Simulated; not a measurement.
# Nb4P8, LDA: a self-consistent calculation at fixed positions

Program: an electronic-structure code (development build), plane waves with its own PAW datasets. The cell is a known structure type with other elements put in, at an estimated volume. It was generated, and needn't be a real material.

## Input

Lengths are in Å, energies in eV and positions fractional. Keys for the starting density, mixing and convergence are left out.

```yaml
crystal:
  lattice:
    - [6.63322842, 0.0, 0.0]
    - [0.0, 5.85070267, 0.0]
    - [-2.89474834, 0.0, -5.10424041]
  atoms:
    - { symbol: Nb, position: [0.0, 0.0, 0.0] }
    - { symbol: Nb, position: [0.5, 0.5, 0.0] }
    - { symbol: Nb, position: [0.0, 0.5, 0.5] }
    - { symbol: Nb, position: [0.5, 0.0, 0.5] }
    - { symbol: P, position: [0.4488, 0.8651, 0.8363] }
    - { symbol: P, position: [0.9488, 0.3651, 0.8363] }
    - { symbol: P, position: [0.0512, 0.8651, 0.6637] }
    - { symbol: P, position: [0.5512, 0.3651, 0.6637] }
    - { symbol: P, position: [0.0512, 0.6349, 0.1637] }
    - { symbol: P, position: [0.5512, 0.1349, 0.1637] }
    - { symbol: P, position: [0.4488, 0.6349, 0.3363] }
    - { symbol: P, position: [0.9488, 0.1349, 0.3363] }
kpoints:
  mp_grid: { grid: [3, 3, 4], shift: [0.5, 0.5, 0.0] }
magnetization:
  spin_polarized: false
scf:
  occupations: { method: fermi_dirac, width: 0.0292 }
hamiltonian:
  pseudopotentials: { kind: paw }
  xc: lda
basis:
  ecutwfc: 420
```

## Result

- Free energy: -23572.3016 eV per cell, -1964.3585 eV per atom (its zero depends on the PAW datasets)
- Energy extrapolated to zero smearing: -23572.2884 eV per cell
- Valence electrons: 92
- k-points at the start of the run: 14
- Spin: not polarised

Electrons near each atom are the smooth valence density's integral over a sphere (radii in Å: Nb 1.40, P 1.39). The spheres may overlap, only waves up to 11 Å⁻¹ are summed, and the values aren't ionic charges.

| Atom | Electrons |
|---|---|
| Nb 1 | 11.88 |
| Nb 2 | 11.88 |
| Nb 3 | 11.88 |
| Nb 4 | 11.88 |
| P 5 | 5.06 |
| P 6 | 5.06 |
| P 7 | 5.06 |
| P 8 | 5.06 |
| P 9 | 5.06 |
| P 10 | 5.06 |
| P 11 | 5.06 |
| P 12 | 5.06 |

Long-wave Fourier components of the smooth valence density, as its integral over the cell times exp(-iG·r), in electrons:

| h k l | d, Å | Re | Im |
|---|---|---|---|
| 1 1 0 | 4.108 | 5.51 | 0.00 |
| 1 -1 0 | 4.108 | -5.51 | 0.00 |
| 1 1 -1 | 3.949 | 23.8 | 0.00 |
| 1 -1 -1 | 3.949 | 23.8 | 0.00 |
| 0 2 0 | 2.925 | 24.5 | 0.00 |
| 2 0 0 | 2.885 | 37.1 | 0.00 |
| 1 1 1 | 2.761 | 23.3 | 0.00 |
| 1 -1 1 | 2.761 | 23.3 | 0.00 |
| 2 0 -2 | 2.676 | 25.1 | 0.00 |
| 1 1 -2 | 2.619 | -7.31 | 0.00 |
| 1 -1 -2 | 2.619 | 7.31 | 0.00 |
| 0 0 2 | 2.552 | 17.4 | 0.00 |
| 0 2 1 | 2.538 | -7.58 | 0.00 |
| 0 2 -1 | 2.538 | 7.58 | 0.00 |

This state isn't known to be the ground state.
